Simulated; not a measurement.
# Na2Fe2Cl6, a composed functional: a self-consistent calculation at fixed positions

Program: an electronic-structure code (development build), plane waves with its own PAW datasets. The cell is a known structure type with other elements put in, then strained and with its atoms displaced. It was generated, and needn't be a real material.

## Input

Lengths are in Å, energies in eV and positions fractional. Keys for the starting density, mixing and convergence are left out.

```yaml
crystal:
  lattice:
    - [6.659583, -0.014186, 0.01961]
    - [-3.342077, 5.877999, -0.008735]
    - [0.015438, 0.000973, 5.190218]
  atoms:
    - { symbol: Na, position: [0.336299, 0.626766, 0.247445] }
    - { symbol: Na, position: [0.632956, 0.296679, 0.698169] }
    - { symbol: Fe, position: [0.9853, 0.041723, 0.995609] }
    - { symbol: Fe, position: [0.055117, 0.025601, 0.435518] }
    - { symbol: Cl, position: [0.132422, 0.343302, 0.717855] }
    - { symbol: Cl, position: [0.574907, 0.734899, 0.684101] }
    - { symbol: Cl, position: [0.145734, 0.828961, 0.7868] }
    - { symbol: Cl, position: [0.856359, 0.664544, 0.24718] }
    - { symbol: Cl, position: [0.329538, 0.15885, 0.181448] }
    - { symbol: Cl, position: [0.852498, 0.232054, 0.245796] }
kpoints:
  mp_grid: { grid: [3, 3, 4], shift: [0.5, 0.5, 0.0] }
magnetization:
  spin_polarized: false
scf:
  occupations: { method: fermi_dirac }
  lower_state_search: "off"
hamiltonian:
  pseudopotentials: { kind: paw }
  xc: { exchange: r2scan, correlation: pbesol }
basis:
  ecutwfc: 500
```

## Result

- Free energy: -18488.6100 eV per cell, -1848.8610 eV per atom (its zero depends on the PAW datasets)
- Energy extrapolated to zero smearing: -18488.6030 eV per cell
- Valence electrons: 92
- k-points at the start of the run: 19
- Spin: not polarised

Electrons near each atom are the smooth valence density's integral over a sphere (radii in Å: Na 1.40, Fe 1.40, Cl 1.28). The spheres may overlap, only waves up to 11 Å⁻¹ are summed, and the values aren't ionic charges.

| Atom | Electrons |
|---|---|
| Na 1 | 8.15 |
| Na 2 | 8.09 |
| Fe 3 | 15.69 |
| Fe 4 | 15.78 |
| Cl 5 | 6.33 |
| Cl 6 | 6.24 |
| Cl 7 | 6.27 |
| Cl 8 | 6.29 |
| Cl 9 | 6.48 |
| Cl 10 | 6.32 |

Long-wave Fourier components of the smooth valence density, as its integral over the cell times exp(-iG·r), in electrons:

| h k l | d, Å | Re | Im |
|---|---|---|---|
| 0 1 0 | 5.871 | 19.9 | -7.38 |
| 1 -1 0 | 5.803 | 24.3 | 1.97 |
| 1 0 0 | 5.782 | 24.9 | -6.57 |
| 0 0 1 | 5.190 | -0.82 | -5.71 |
| 0 1 1 | 3.889 | 5.82 | -3.83 |
| 0 1 -1 | 3.888 | 1.26 | 1.75 |
| 1 -1 1 | 3.878 | 3.81 | -1.62 |
| 1 0 1 | 3.873 | -0.18 | -6.24 |
| 1 -1 -1 | 3.859 | -2.26 | 8.66 |
| 1 0 -1 | 3.852 | 8.39 | 7.77 |
| 1 -2 0 | 3.381 | 26.6 | -4.90 |
| 1 1 0 | 3.368 | 29.2 | -9.23 |
| 2 -1 0 | 3.330 | 26.4 | -4.69 |
| 0 2 0 | 2.935 | 1.83 | -13.8 |

This state isn't known to be the ground state.
